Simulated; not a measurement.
# O6Ti2B2, a composed functional +U: a self-consistent calculation at fixed positions

Program: an electronic-structure code (development build), plane waves with its own PAW datasets. The cell is strained, with displaced atoms. It was generated, and needn't be a real material.

## Input

Lengths are in Å, energies in eV and positions fractional. Keys for the starting density, mixing and convergence are left out.

```yaml
crystal:
  lattice:
    - [2.326667, 4.133788, -0.001479]
    - [-2.35099, 4.147831, -0.033922]
    - [0.042709, -2.782335, 5.063745]
  atoms:
    - { symbol: O, position: [0.948414, 0.247088, 0.745058] }
    - { symbol: O, position: [0.540001, 0.949575, 0.742269] }
    - { symbol: O, position: [0.248916, 0.543369, 0.744582] }
    - { symbol: O, position: [0.049875, 0.744058, 0.249343] }
    - { symbol: O, position: [0.455165, 0.053404, 0.256482] }
    - { symbol: O, position: [0.757182, 0.449573, 0.253377] }
    - { symbol: Ti, position: [0.007497, 0.998758, 0.99283], spin: 1.0 }
    - { symbol: Ti, position: [0.499174, 0.496069, 0.498436], spin: 1.0 }
    - { symbol: B, position: [0.255275, 0.248603, 0.753737] }
    - { symbol: B, position: [0.753743, 0.752873, 0.253341] }
kpoints:
  mp_grid: { grid: [5, 5, 4], shift: [0.0, 0.0, 0.0] }
magnetization:
  spin_polarized: true
scf:
  occupations: { method: fermi_dirac }
hamiltonian:
  pseudopotentials: { kind: paw }
  xc: { exchange: r2scan, correlation: pbesol }
  hubbard:
    sites:
      - { species: Ti, l: d, u_eff: 6.85 }
      - { species: O, l: p, u_eff: 3.57 }
    projectors: atomic
basis:
  ecutwfc: 500
```

## Result

- Free energy: -8749.8183 eV per cell, -874.9818 eV per atom (its zero depends on the PAW datasets)
- Energy extrapolated to zero smearing: -8749.8183 eV per cell
- Valence electrons: 66
- k-points at the start of the run: 51
- Spin: collinear
- Total spin moment of the cell: about 2.0 μB

Electrons near each atom are the smooth valence density's integral over a sphere (radii in Å: O 0.95, Ti 1.40, B 1.15). The spheres may overlap, only waves up to 11 Å⁻¹ are summed, and the values aren't ionic charges. The spin moments are the program's own, from other spheres that don't overlap.

| Atom | Electrons | Spin moment, μB |
|---|---|---|
| O 1 | 5.98 | -0.01 |
| O 2 | 6.02 | -0.01 |
| O 3 | 6.00 | -0.01 |
| O 4 | 5.99 | -0.01 |
| O 5 | 6.01 | -0.01 |
| O 6 | 5.97 | -0.01 |
| Ti 7 | 10.85 | 0.77 |
| Ti 8 | 11.01 | 0.76 |
| B 9 | 4.93 | 0.00 |
| B 10 | 4.87 | 0.00 |

Long-wave Fourier components of the smooth valence density, as its integral over the cell times exp(-iG·r), in electrons:

| h k l | d, Å | Re | Im |
|---|---|---|---|
| 0 0 1 | 5.051 | -0.99 | 0.31 |
| 1 1 -1 | 4.003 | -0.24 | -1.07 |
| 1 0 0 | 3.932 | 0.05 | -0.54 |
| 0 1 0 | 3.926 | -0.12 | -0.47 |
| 1 1 0 | 3.620 | 8.95 | 0.06 |
| 0 1 -1 | 3.619 | 9.05 | -0.32 |
| 1 0 -1 | 3.569 | 9.14 | -0.48 |
| 1 1 -2 | 2.807 | 18.8 | -0.78 |
| 1 0 1 | 2.781 | 19.3 | -0.21 |
| 0 1 1 | 2.755 | 18.5 | 0.90 |
| 0 0 2 | 2.526 | -13.5 | 0.31 |
| 0 1 -2 | 2.453 | -0.11 | -0.33 |
| 1 1 1 | 2.436 | 0.58 | 0.11 |
| 1 0 -2 | 2.420 | 0.17 | -0.47 |

This state isn't known to be the ground state.
